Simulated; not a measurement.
# Pt2F8, r2SCAN: a self-consistent calculation at fixed positions

Program: an electronic-structure code (development build), plane waves with its own PAW datasets. The cell is strained, with displaced atoms. It was generated, and needn't be a real material.

## Input

Lengths are in Å, energies in eV and positions fractional. Keys for the starting density, mixing and convergence are left out.

```yaml
crystal:
  lattice:
    - [-0.065603, 4.673415, 2.862507]
    - [0.097461, -4.699405, 2.90475]
    - [4.89072, -0.071225, -2.856885]
  atoms:
    - { symbol: Pt, position: [0.07247, 0.033317, 0.056151] }
    - { symbol: Pt, position: [0.749503, 0.232877, 0.491705] }
    - { symbol: F, position: [0.288089, 0.003149, 0.332441] }
    - { symbol: F, position: [0.683932, 0.943835, 0.69229] }
    - { symbol: F, position: [0.685908, 0.927022, 0.180689] }
    - { symbol: F, position: [0.745555, 0.52116, 0.823767] }
    - { symbol: F, position: [0.766542, 0.475992, 0.329379] }
    - { symbol: F, position: [0.156458, 0.465035, 0.683658] }
    - { symbol: F, position: [0.213016, 0.397198, 0.157649] }
    - { symbol: F, position: [0.241754, 0.020683, 0.814511] }
kpoints:
  mp_grid: { grid: [4, 4, 4], shift: [0.5, 0.0, 0.0] }
magnetization:
  spin_polarized: false
scf:
  occupations: { method: methfessel_paxton, width: 0.1139 }
  lower_state_search: "off"
hamiltonian:
  pseudopotentials: { kind: paw }
  xc: r2scan
basis:
  ecutwfc: 500
```

## Result

- Free energy: -31539.0722 eV per cell, -3153.9072 eV per atom (its zero depends on the PAW datasets)
- Energy extrapolated to zero smearing: -31539.0722 eV per cell
- Valence electrons: 92
- k-points at the start of the run: 32
- Spin: not polarised

Electrons near each atom are the smooth valence density's integral over a sphere (radii in Å: Pt 1.40, F 0.96). The spheres may overlap, only waves up to 11 Å⁻¹ are summed, and the values aren't ionic charges.

| Atom | Electrons |
|---|---|
| Pt 1 | 18.05 |
| Pt 2 | 17.71 |
| F 3 | 6.87 |
| F 4 | 6.64 |
| F 5 | 6.68 |
| F 6 | 6.63 |
| F 7 | 6.79 |
| F 8 | 6.79 |
| F 9 | 6.93 |
| F 10 | 6.69 |

Long-wave Fourier components of the smooth valence density, as the integral over the cell of the density times exp(-iG·r), in electrons:

| h k l | d, Å | Re | Im |
|---|---|---|---|
| 0 0 1 | 4.904 | -0.36 | -4.35 |
| 1 -1 0 | 4.684 | -0.94 | -2.37 |
| 0 1 0 | 4.454 | 15.0 | -17.6 |
| 1 0 -1 | 4.393 | 12.5 | -18.1 |
| 1 0 0 | 4.362 | 11.3 | 8.02 |
| 0 1 -1 | 4.357 | 14.6 | 15.5 |
| 1 -1 -1 | 3.447 | 28.0 | 1.41 |
| 1 -1 1 | 3.330 | 25.2 | -5.71 |
| 1 1 -1 | 2.883 | -0.93 | -2.84 |
| 0 1 1 | 2.760 | 4.40 | 3.26 |
| 1 0 -2 | 2.729 | 12.6 | 11.4 |
| 1 0 1 | 2.707 | 6.79 | -14.7 |
| 0 1 -2 | 2.691 | 6.71 | -5.74 |
| 1 -2 0 | 2.678 | 8.89 | -8.15 |

This state isn't known to be the ground state.
